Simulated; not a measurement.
# Ge4Se4, r2SCAN: a self-consistent calculation at fixed positions

Program: an electronic-structure code (development build), plane waves with its own PAW datasets. The cell matches entry 1528768 of the Crystallography Open Database, at 1.006 times its volume per atom.

## Input

Lengths are in Å, energies in eV and positions fractional. Keys for the starting density, mixing and convergence are left out.

```yaml
crystal:
  lattice:
    - [4.388328, 0.0, 0.0]
    - [0.0, 3.827263, 0.0]
    - [0.0, 0.0, 10.810516]
  atoms:
    - { symbol: Ge, position: [0.106, 0.25, 0.879] }
    - { symbol: Ge, position: [0.394, 0.25, 0.379] }
    - { symbol: Ge, position: [0.606, 0.75, 0.621] }
    - { symbol: Ge, position: [0.894, 0.75, 0.121] }
    - { symbol: Se, position: [0.503, 0.25, 0.148] }
    - { symbol: Se, position: [0.997, 0.25, 0.648] }
    - { symbol: Se, position: [0.003, 0.75, 0.352] }
    - { symbol: Se, position: [0.497, 0.75, 0.852] }
kpoints:
  mp_grid: { grid: [4, 5, 2], shift: [0.5, 0.5, 0.0] }
magnetization:
  spin_polarized: false
scf:
  occupations: { method: fermi_dirac, width: 0.0131 }
  lower_state_search: "off"
hamiltonian:
  pseudopotentials: { kind: paw }
  xc: r2scan
basis:
  ecutwfc: 500
```

## Result

- Free energy: -39125.5812 eV per cell, -4890.6976 eV per atom (its zero depends on the PAW datasets)
- Energy extrapolated to zero smearing: -39125.5812 eV per cell
- Valence electrons: 120
- k-points at the start of the run: 12
- Spin: not polarised

Electrons near each atom are the smooth valence density's integral over a sphere (radii in Å: Ge 1.40, Se 1.40). The spheres may overlap, only waves up to 11 Å⁻¹ are summed, and the values aren't ionic charges.

| Atom | Electrons |
|---|---|
| Ge 1 | 12.65 |
| Ge 2 | 12.65 |
| Ge 3 | 12.65 |
| Ge 4 | 12.65 |
| Se 5 | 15.11 |
| Se 6 | 15.11 |
| Se 7 | 15.11 |
| Se 8 | 15.11 |

Long-wave Fourier components of the smooth valence density, as its integral over the cell times exp(-iG·r), in electrons:

| h k l | d, Å | Re | Im |
|---|---|---|---|
| 0 0 2 | 5.405 | -13.4 | 0.00 |
| 1 0 1 | 4.066 | -5.17 | 0.00 |
| 1 0 -1 | 4.066 | -5.17 | 0.00 |
| 1 0 2 | 3.407 | 26.1 | 0.00 |
| 1 0 -2 | 3.407 | -26.1 | 0.00 |
| 0 1 2 | 3.123 | -3.63 | 0.00 |
| 0 1 -2 | 3.123 | 3.63 | 0.00 |
| 1 1 0 | 2.884 | -22.3 | 0.00 |
| 1 -1 0 | 2.884 | 22.3 | 0.00 |
| 1 1 1 | 2.787 | 53.2 | 0.00 |
| 1 1 -1 | 2.787 | -53.2 | 0.00 |
| 1 -1 1 | 2.787 | -53.2 | 0.00 |
| 1 -1 -1 | 2.787 | 53.2 | 0.00 |
| 1 0 3 | 2.785 | 20.2 | 0.00 |

This state isn't known to be the ground state.
